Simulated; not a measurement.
# Cd2Rh4O8, PBE +U: a self-consistent calculation at fixed positions

Program: an electronic-structure code (development build), plane waves with its own PAW datasets. The cell is strained, with displaced atoms. It was generated, and needn't be a real material.

## Input

Lengths are in Å, energies in eV and positions fractional. Keys for the starting density, mixing and convergence are left out.

```yaml
crystal:
  lattice:
    - [-0.094215, 4.450367, 4.248224]
    - [4.342447, -0.034177, 4.188186]
    - [4.314891, 4.362773, -0.006621]
  atoms:
    - { symbol: Cd, position: [0.990508, 0.999157, 0.991936] }
    - { symbol: Cd, position: [0.244087, 0.25216, 0.260768] }
    - { symbol: Rh, position: [0.594304, 0.658876, 0.588627] }
    - { symbol: Rh, position: [0.118769, 0.614031, 0.608095] }
    - { symbol: Rh, position: [0.635888, 0.621041, 0.164749] }
    - { symbol: Rh, position: [0.650645, 0.139355, 0.605479] }
    - { symbol: O, position: [0.337258, 0.453825, 0.38082] }
    - { symbol: O, position: [0.456928, 0.894296, 0.844141] }
    - { symbol: O, position: [0.392279, 0.373858, 0.843043] }
    - { symbol: O, position: [0.83461, 0.428895, 0.890137] }
    - { symbol: O, position: [0.784427, 0.420065, 0.388128] }
    - { symbol: O, position: [0.838461, 0.907344, 0.903484] }
    - { symbol: O, position: [0.451743, 0.806537, 0.355702] }
    - { symbol: O, position: [0.882613, 0.838899, 0.420511] }
kpoints:
  mp_grid: { grid: [4, 4, 4], shift: [0.0, 0.0, 0.5] }
magnetization:
  spin_polarized: false
scf:
  occupations: { method: fermi_dirac }
  lower_state_search: "off"
hamiltonian:
  pseudopotentials: { kind: paw }
  xc: pbe
  hubbard:
    projectors: all-electron-ortho-atomic
    sites: [{ species: Rh, l: d, u: 4.61, j: 0.82 }]
basis:
  ecutwfc: 420
```

## Result

- Free energy: -46630.2154 eV per cell, -3330.7297 eV per atom (its zero depends on the PAW datasets)
- Energy extrapolated to zero smearing: -46630.2067 eV per cell
- Valence electrons: 156
- k-points at the start of the run: 32
- Spin: not polarised

Electrons near each atom are the smooth valence density's integral over a sphere (radii in Å: Cd 1.40, Rh 1.40, O 0.95). The spheres may overlap, only waves up to 11 Å⁻¹ are summed, and the values aren't ionic charges.

| Atom | Electrons |
|---|---|
| Cd 1 | 19.72 |
| Cd 2 | 18.81 |
| Rh 3 | 17.29 |
| Rh 4 | 17.10 |
| Rh 5 | 18.33 |
| Rh 6 | 17.00 |
| O 7 | 5.88 |
| O 8 | 5.69 |
| O 9 | 5.66 |
| O 10 | 5.65 |
| O 11 | 6.15 |
| O 12 | 5.90 |
| O 13 | 6.20 |
| O 14 | 5.74 |

Eigenvalues of the Hubbard occupation matrices (for one spin):

- Rh 3 4d: 0.41 0.45 0.98 0.98 0.99
- Rh 4 4d: 0.41 0.44 0.97 0.98 0.99
- Rh 5 4d: 0.43 0.44 0.95 0.97 0.97
- Rh 6 4d: 0.41 0.44 0.97 0.98 0.99

Long-wave Fourier components of the smooth valence density, as its integral over the cell times exp(-iG·r), in electrons:

| h k l | d, Å | Re | Im |
|---|---|---|---|
| 1 0 0 | 5.101 | -7.95 | 11.6 |
| 0 1 0 | 5.006 | -7.72 | 8.73 |
| 0 0 1 | 4.969 | -12.3 | -1.50 |
| 1 1 1 | 4.958 | -10.9 | -0.69 |
| 1 0 1 | 4.422 | 6.36 | 3.26 |
| 0 1 1 | 4.374 | 12.5 | 1.96 |
| 1 1 0 | 4.221 | -0.54 | 1.13 |
| 1 -1 0 | 3.154 | 29.3 | 8.48 |
| 2 1 1 | 3.072 | 29.8 | -13.4 |
| 1 1 2 | 3.068 | 29.6 | 7.44 |
| 1 0 -1 | 3.061 | 27.5 | -0.55 |
| 0 1 -1 | 3.035 | 26.8 | -11.5 |
| 1 2 1 | 3.014 | 28.2 | 6.45 |
| 2 0 1 | 2.686 | 17.6 | 35.9 |

This state isn't known to be the ground state.
